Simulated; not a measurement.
# Fe2Sn2Ag4S8, a composed functional: a self-consistent calculation at fixed positions

Program: an electronic-structure code (development build), plane waves with its own PAW datasets. The cell is a slab in vacuum. It was generated, and needn't be a real material.

## Input

Lengths are in Å, energies in eV and positions fractional. Keys for the starting density, mixing and convergence are left out.

```yaml
crystal:
  lattice:
    - [5.728109, 0.0, 0.0]
    - [2.929981, -6.224785, 0.0]
    - [0.0, 0.0, 26.64656899]
  atoms:
    - { symbol: Fe, position: [0.926446, 0.150425, 0.37030879] }
    - { symbol: Fe, position: [0.706066, 0.57945, 0.5597941] }
    - { symbol: Sn, position: [0.33736, 0.359502, 0.46439236] }
    - { symbol: Sn, position: [0.110005, 0.779646, 0.66144777] }
    - { symbol: Ag, position: [0.245313, 0.527205, 0.31899041] }
    - { symbol: Ag, position: [0.034448, 0.954889, 0.51283093] }
    - { symbol: Ag, position: [0.638646, 0.735082, 0.42083032] }
    - { symbol: Ag, position: [0.374999, 0.1823, 0.61172768] }
    - { symbol: S, position: [0.222682, 0.010861, 0.444339] }
    - { symbol: S, position: [0.008161, 0.464417, 0.64005335] }
    - { symbol: S, position: [0.516986, 0.458972, 0.39535546] }
    - { symbol: S, position: [0.296528, 0.875303, 0.58064966] }
    - { symbol: S, position: [0.8456, 0.812954, 0.34985853] }
    - { symbol: S, position: [0.619647, 0.268557, 0.54015214] }
    - { symbol: S, position: [0.897268, 0.682776, 0.48843304] }
    - { symbol: S, position: [0.720288, 0.107269, 0.68100959] }
kpoints:
  mp_grid: { grid: [4, 3, 1], shift: [0.5, 0.0, 0.0] }
magnetization:
  spin_polarized: false
scf:
  occupations: { method: fermi_dirac, width: 0.0172 }
  lower_state_search: "off"
hamiltonian:
  pseudopotentials: { kind: paw }
  xc:
    exchange: { pbe: { weight: 1.0, kappa: 1.073, mu: 0.1953 } }
    correlation: { pbe: { weight: 1.0, beta: 0.047 } }
efield:
  axis: 3
  dipole_correction: true
  amplitude: -0.01
basis:
  ecutwfc: 420
```

## Result

- Free energy: -58525.3138 eV per cell, -3657.8321 eV per atom (its zero depends on the PAW datasets)
- Energy extrapolated to zero smearing: -58525.3031 eV per cell
- Valence electrons: 184
- k-points at the start of the run: 6
- Spin: not polarised

Electrons near each atom are the smooth valence density's integral over a sphere (radii in Å: Fe 1.40, Sn 1.40, Ag 1.40, S 1.32). The spheres may overlap, only waves up to 11 Å⁻¹ are summed, and the values aren't ionic charges.

| Atom | Electrons |
|---|---|
| Fe 1 | 15.03 |
| Fe 2 | 15.19 |
| Sn 3 | 12.22 |
| Sn 4 | 12.13 |
| Ag 5 | 17.95 |
| Ag 6 | 18.41 |
| Ag 7 | 18.36 |
| Ag 8 | 18.14 |
| S 9 | 5.39 |
| S 10 | 5.24 |
| S 11 | 5.44 |
| S 12 | 5.42 |
| S 13 | 5.22 |
| S 14 | 5.29 |
| S 15 | 5.43 |
| S 16 | 5.14 |

Long-wave Fourier components of the smooth valence density, as its integral over the cell times exp(-iG·r), in electrons:

| h k l | d, Å | Re | Im |
|---|---|---|---|
| 0 0 1 | 26.647 | -141 | -6.00 |
| 0 0 2 | 13.323 | 49.2 | 5.01 |
| 0 0 3 | 8.882 | 20.7 | 1.54 |
| 0 0 4 | 6.662 | -31.2 | -5.69 |
| 0 1 0 | 6.225 | -2.39 | 8.71 |
| 0 1 1 | 6.062 | 1.80 | 8.74 |
| 0 1 -1 | 6.062 | -5.87 | -22.3 |
| 0 1 2 | 5.640 | 2.72 | -8.08 |
| 0 1 -2 | 5.640 | 15.5 | 16.1 |
| 0 0 5 | 5.329 | 4.47 | 2.99 |
| 1 1 0 | 5.224 | 7.81 | 13.4 |
| 1 0 0 | 5.183 | 7.46 | -9.98 |
| 1 1 1 | 5.127 | -1.67 | -7.59 |
| 1 1 -1 | 5.127 | -6.13 | 7.13 |

This state isn't known to be the ground state.
